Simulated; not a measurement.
# ScF6Re2K, a composed functional: a self-consistent calculation at fixed positions

Program: an electronic-structure code (development build), plane waves with its own PAW datasets. The cell is a known structure type with other elements put in, at an estimated volume. It was generated, and needn't be a real material.

## Input

Lengths are in Å, energies in eV and positions fractional. Keys for the starting density, mixing and convergence are left out.

```yaml
crystal:
  lattice:
    - [0.0, 5.71153, 0.0]
    - [5.71153, 0.0, 0.0]
    - [2.855765, 2.855765, -4.044545]
  atoms:
    - { symbol: Sc, position: [0.0, 0.0, 0.0] }
    - { symbol: F, position: [0.221, 0.221, 0.558] }
    - { symbol: F, position: [0.779, 0.779, 0.442] }
    - { symbol: F, position: [0.243, 0.196, 0.0] }
    - { symbol: F, position: [0.196, 0.757, 0.0] }
    - { symbol: F, position: [0.757, 0.804, 0.0] }
    - { symbol: F, position: [0.804, 0.243, 0.0] }
    - { symbol: Re, position: [0.25, 0.75, 0.5] }
    - { symbol: Re, position: [0.75, 0.25, 0.5] }
    - { symbol: K, position: [0.5, 0.5, 0.0] }
kpoints:
  mp_grid: { grid: [4, 4, 5], shift: [0.5, 0.5, 0.0] }
magnetization:
  spin_polarized: false
scf:
  occupations: { method: gaussian, width: 0.1313 }
  lower_state_search: "off"
hamiltonian:
  pseudopotentials: { kind: paw }
  xc:
    exchange: { pbe: { weight: 1.0, kappa: 1.261, mu: 0.1387 } }
    correlation: lyp
basis:
  ecutwfc: 420
```

## Result

- Free energy: -29908.1067 eV per cell, -2990.8107 eV per atom (its zero depends on the PAW datasets)
- Energy extrapolated to zero smearing: -29908.0228 eV per cell
- Valence electrons: 92
- k-points at the start of the run: 40
- Spin: not polarised

Electrons near each atom are the smooth valence density's integral over a sphere (radii in Å: Sc 1.40, F 0.96, Re 1.40, K 1.40). The spheres may overlap, only waves up to 11 Å⁻¹ are summed, and the values aren't ionic charges.

| Atom | Electrons |
|---|---|
| Sc 1 | 13.01 |
| F 2 | 6.79 |
| F 3 | 6.79 |
| F 4 | 6.79 |
| F 5 | 6.79 |
| F 6 | 6.79 |
| F 7 | 6.79 |
| Re 8 | 12.95 |
| Re 9 | 12.95 |
| K 10 | 8.26 |

Long-wave Fourier components of the smooth valence density, as its integral over the cell times exp(-iG·r), in electrons:

| h k l | d, Å | Re | Im |
|---|---|---|---|
| 0 1 0 | 4.666 | 8.60 | 0.00 |
| 0 1 1 | 4.666 | 8.60 | 0.00 |
| 1 0 0 | 4.666 | 8.60 | 0.00 |
| 1 0 1 | 4.666 | 8.60 | 0.00 |
| 0 0 1 | 4.045 | 6.37 | 0.00 |
| 1 1 1 | 4.039 | 5.97 | 0.00 |
| 1 -1 0 | 4.039 | 5.96 | 0.00 |
| 1 1 0 | 2.858 | 17.0 | 0.00 |
| 1 1 2 | 2.858 | 17.0 | 0.00 |
| 1 -1 1 | 2.858 | 17.0 | 0.00 |
| 1 -1 -1 | 2.858 | 17.0 | 0.00 |
| 0 2 1 | 2.856 | 18.3 | 0.00 |
| 2 0 1 | 2.856 | 18.3 | 0.00 |
| 0 1 2 | 2.438 | -0.16 | 0.00 |

This state isn't known to be the ground state.
